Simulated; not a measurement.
# B4Co4Nd2, PBE: a self-consistent calculation at fixed positions

Program: an electronic-structure code (development build), plane waves with its own PAW datasets. The cell is strained, with displaced atoms. It was generated, and needn't be a real material.

## Input

Lengths are in Å, energies in eV and positions fractional. Keys for the starting density, mixing and convergence are left out.

```yaml
crystal:
  lattice:
    - [0.089822, 7.409744, 0.130465]
    - [3.743089, 0.044911, 0.025984]
    - [1.858889, 1.786745, -4.810568]
  atoms:
    - { symbol: B, position: [0.19785, 0.343879, 0.261455] }
    - { symbol: B, position: [0.698215, 0.341041, 0.269073] }
    - { symbol: B, position: [0.315169, 0.63603, 0.751809] }
    - { symbol: B, position: [0.802339, 0.62049, 0.778491] }
    - { symbol: Co, position: [0.382976, 0.252785, 0.505234] }
    - { symbol: Co, position: [0.868442, 0.221768, 0.522584] }
    - { symbol: Co, position: [0.131541, 0.799789, 0.491604] }
    - { symbol: Co, position: [0.617366, 0.739299, 0.505049] }
    - { symbol: Nd, position: [0.012443, 0.005247, 0.025912] }
    - { symbol: Nd, position: [0.504331, 0.979732, 0.000229] }
kpoints:
  mp_grid: { grid: [3, 5, 4], shift: [0.5, 0.0, 0.0] }
magnetization:
  spin_polarized: false
scf:
  occupations: { method: fermi_dirac }
  lower_state_search: "off"
hamiltonian:
  pseudopotentials: { kind: paw }
  xc: pbe
basis:
  ecutwfc: 420
```

## Result

- Free energy: -35789.6769 eV per cell, -3578.9677 eV per atom (its zero depends on the PAW datasets)
- Energy extrapolated to zero smearing: -35789.1254 eV per cell
- Valence electrons: 108
- k-points at the start of the run: 31
- Spin: not polarised

Electrons near each atom are the smooth valence density's integral over a sphere (radii in Å: B 1.15, Co 1.39, Nd 1.40). The spheres may overlap, only waves up to 11 Å⁻¹ are summed, and the values aren't ionic charges.

| Atom | Electrons |
|---|---|
| B 1 | 2.71 |
| B 2 | 2.66 |
| B 3 | 2.64 |
| B 4 | 2.57 |
| Co 5 | 16.96 |
| Co 6 | 16.89 |
| Co 7 | 16.94 |
| Co 8 | 16.95 |
| Nd 9 | 11.59 |
| Nd 10 | 11.58 |

Long-wave Fourier components of the smooth valence density, as its integral over the cell times exp(-iG·r), in electrons:

| h k l | d, Å | Re | Im |
|---|---|---|---|
| 1 0 0 | 7.002 | -2.26 | -0.50 |
| 0 0 1 | 4.854 | -39.8 | 0.62 |
| 1 0 1 | 4.789 | -0.31 | -1.81 |
| 0 1 0 | 3.507 | 16.8 | -0.15 |
| 2 0 0 | 3.501 | 10.7 | -1.45 |
| 1 0 -1 | 3.490 | 3.87 | 1.12 |
| 0 1 1 | 3.476 | 7.22 | -0.08 |
| 2 0 1 | 3.419 | 7.62 | -2.14 |
| 1 1 1 | 3.307 | -5.14 | -0.38 |
| 1 -1 0 | 3.259 | 4.11 | -0.64 |
| 1 1 0 | 3.026 | 6.13 | -3.53 |
| 1 -1 -1 | 2.950 | -1.82 | 3.26 |
| 2 1 1 | 2.664 | -31.1 | 1.09 |
| 2 -1 0 | 2.601 | -31.6 | -3.13 |

This state isn't known to be the ground state.
